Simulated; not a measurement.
# Sr4Sn2S8, a composed functional: a self-consistent calculation at fixed positions

Program: an electronic-structure code (development build), plane waves with its own PAW datasets. The cell is a known structure type with other elements put in, at an estimated volume, with no exact symmetry. It was generated, and needn't be a real material.

## Input

Lengths are in Å, energies in eV and positions fractional. Keys for the starting density, mixing and convergence are left out.

```yaml
crystal:
  lattice:
    - [-10.29853031, -0.27072899, -0.29412748]
    - [-0.03312884, -5.27201568, 3.66860535]
    - [0.24666221, 5.28197827, 3.68278763]
  atoms:
    - { symbol: Sr, position: [0.00405, 0.237109, 0.204708] }
    - { symbol: Sr, position: [0.475709, 0.228753, 0.20231] }
    - { symbol: Sr, position: [0.734809, 0.467514, 0.816788] }
    - { symbol: Sr, position: [0.235944, 0.87439, 0.466338] }
    - { symbol: Sn, position: [0.7617, 0.899848, 0.478574] }
    - { symbol: Sn, position: [0.272655, 0.483575, 0.95277] }
    - { symbol: S, position: [0.941787, 0.079667, 0.577901] }
    - { symbol: S, position: [0.063006, 0.68486, 0.104456] }
    - { symbol: S, position: [0.54799, 0.086198, 0.648728] }
    - { symbol: S, position: [0.447644, 0.673957, 0.104052] }
    - { symbol: S, position: [0.755977, 0.499668, 0.382615] }
    - { symbol: S, position: [0.23869, 0.388759, 0.516254] }
    - { symbol: S, position: [0.741554, 0.922839, 0.127999] }
    - { symbol: S, position: [0.223604, 0.077086, 0.945137] }
kpoints:
  mp_grid: { grid: [2, 3, 3], shift: [0.5, 0.0, 0.0] }
magnetization:
  spin_polarized: false
scf:
  occupations: { method: cold, width: 0.0336 }
  lower_state_search: "off"
hamiltonian:
  pseudopotentials: { kind: paw }
  xc: { exchange: r2scan, correlation: pbe }
basis:
  ecutwfc: 500
```

## Result

- Free energy: -33562.8221 eV per cell, -2397.3444 eV per atom (its zero depends on the PAW datasets)
- Energy extrapolated to zero smearing: -33562.8221 eV per cell
- Valence electrons: 116
- k-points at the start of the run: 9
- Spin: not polarised

Electrons near each atom are the smooth valence density's integral over a sphere (radii in Å: Sr 1.40, Sn 1.40, S 1.32). The spheres may overlap, only waves up to 11 Å⁻¹ are summed, and the values aren't ionic charges.

| Atom | Electrons |
|---|---|
| Sr 1 | 7.98 |
| Sr 2 | 7.94 |
| Sr 3 | 7.97 |
| Sr 4 | 8.00 |
| Sn 5 | 12.55 |
| Sn 6 | 12.32 |
| S 7 | 5.57 |
| S 8 | 5.30 |
| S 9 | 5.27 |
| S 10 | 5.50 |
| S 11 | 5.38 |
| S 12 | 5.30 |
| S 13 | 5.47 |
| S 14 | 5.33 |

Long-wave Fourier components of the smooth valence density, as its integral over the cell times exp(-iG·r), in electrons:

| h k l | d, Å | Re | Im |
|---|---|---|---|
| 1 0 0 | 10.275 | 0.19 | -1.75 |
| 0 0 1 | 6.026 | -0.38 | -12.1 |
| 0 1 0 | 6.024 | 1.87 | -4.96 |
| 1 0 -1 | 5.383 | -4.70 | -14.4 |
| 0 1 -1 | 5.271 | -23.1 | -0.03 |
| 1 -1 0 | 5.236 | 8.56 | 10.1 |
| 1 1 0 | 5.158 | -1.98 | 11.5 |
| 2 0 0 | 5.138 | -25.8 | 1.45 |
| 1 0 1 | 5.031 | -4.27 | -19.3 |
| 1 1 -1 | 4.794 | -0.42 | -0.53 |
| 1 -1 1 | 4.593 | 3.24 | 0.52 |
| 2 0 -1 | 4.068 | 5.86 | 12.5 |
| 2 -1 0 | 3.942 | 6.01 | 12.9 |
| 2 1 0 | 3.876 | 8.30 | -16.5 |

This state isn't known to be the ground state.
